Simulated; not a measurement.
# WBa2ZnO6, PBE: a self-consistent calculation at fixed positions

Program: an electronic-structure code (development build), plane waves with its own PAW datasets. The cell is strained, with displaced atoms. It was generated, and needn't be a real material.

## Input

Lengths are in Å, energies in eV and positions fractional. Keys for the starting density, mixing and convergence are left out.

```yaml
crystal:
  lattice:
    - [0.135656, 4.108145, 4.159577]
    - [4.117367, 0.154805, 4.140428]
    - [4.05054, 4.022168, 0.221633]
  atoms:
    - { symbol: W, position: [0.997294, 0.999224, 0.003081] }
    - { symbol: Ba, position: [0.257601, 0.249164, 0.254475] }
    - { symbol: Ba, position: [0.754758, 0.751806, 0.746231] }
    - { symbol: Zn, position: [0.494306, 0.499517, 0.499033] }
    - { symbol: O, position: [0.773156, 0.230677, 0.22218] }
    - { symbol: O, position: [0.226594, 0.775418, 0.215081] }
    - { symbol: O, position: [0.2303, 0.782045, 0.765519] }
    - { symbol: O, position: [0.768509, 0.229503, 0.784353] }
    - { symbol: O, position: [0.222811, 0.225466, 0.771054] }
    - { symbol: O, position: [0.772857, 0.774416, 0.23002] }
kpoints:
  mp_grid: { grid: [4, 4, 4], shift: [0.5, 0.0, 0.5] }
magnetization:
  spin_polarized: false
scf:
  occupations: { method: fermi_dirac, width: 0.1162 }
  lower_state_search: "off"
hamiltonian:
  pseudopotentials: { kind: paw }
  xc: pbe
basis:
  ecutwfc: 420
```

## Result

- Free energy: -29014.5690 eV per cell, -2901.4569 eV per atom (its zero depends on the PAW datasets)
- Energy extrapolated to zero smearing: -29014.5690 eV per cell
- Valence electrons: 82
- k-points at the start of the run: 32
- Spin: not polarised

Electrons near each atom are the smooth valence density's integral over a sphere (radii in Å: W 1.40, Ba 1.40, Zn 1.40, O 0.95). The spheres may overlap, only waves up to 11 Å⁻¹ are summed, and the values aren't ionic charges.

| Atom | Electrons |
|---|---|
| W 1 | 15.07 |
| Ba 2 | 7.43 |
| Ba 3 | 7.42 |
| Zn 4 | 11.17 |
| O 5 | 5.84 |
| O 6 | 5.88 |
| O 7 | 5.83 |
| O 8 | 5.86 |
| O 9 | 5.83 |
| O 10 | 5.83 |

Long-wave Fourier components of the smooth valence density, as its integral over the cell times exp(-iG·r), in electrons:

| h k l | d, Å | Re | Im |
|---|---|---|---|
| 1 1 1 | 4.831 | 6.60 | -0.42 |
| 1 0 0 | 4.620 | 4.59 | -0.15 |
| 0 1 0 | 4.589 | 5.14 | -0.09 |
| 0 0 1 | 4.490 | 4.87 | -0.17 |
| 1 1 0 | 4.030 | 19.1 | 0.35 |
| 0 1 1 | 4.012 | 19.0 | -0.15 |
| 1 0 1 | 3.982 | 19.3 | 1.04 |
| 2 1 1 | 2.921 | 13.8 | -0.29 |
| 1 2 1 | 2.916 | 13.7 | 0.37 |
| 1 1 2 | 2.848 | 13.5 | -0.17 |
| 1 -1 0 | 2.805 | 12.8 | -0.25 |
| 1 0 -1 | 2.775 | 12.5 | 0.66 |
| 0 1 -1 | 2.752 | 12.6 | -0.44 |
| 2 2 1 | 2.506 | -2.69 | -0.66 |

This state isn't known to be the ground state.
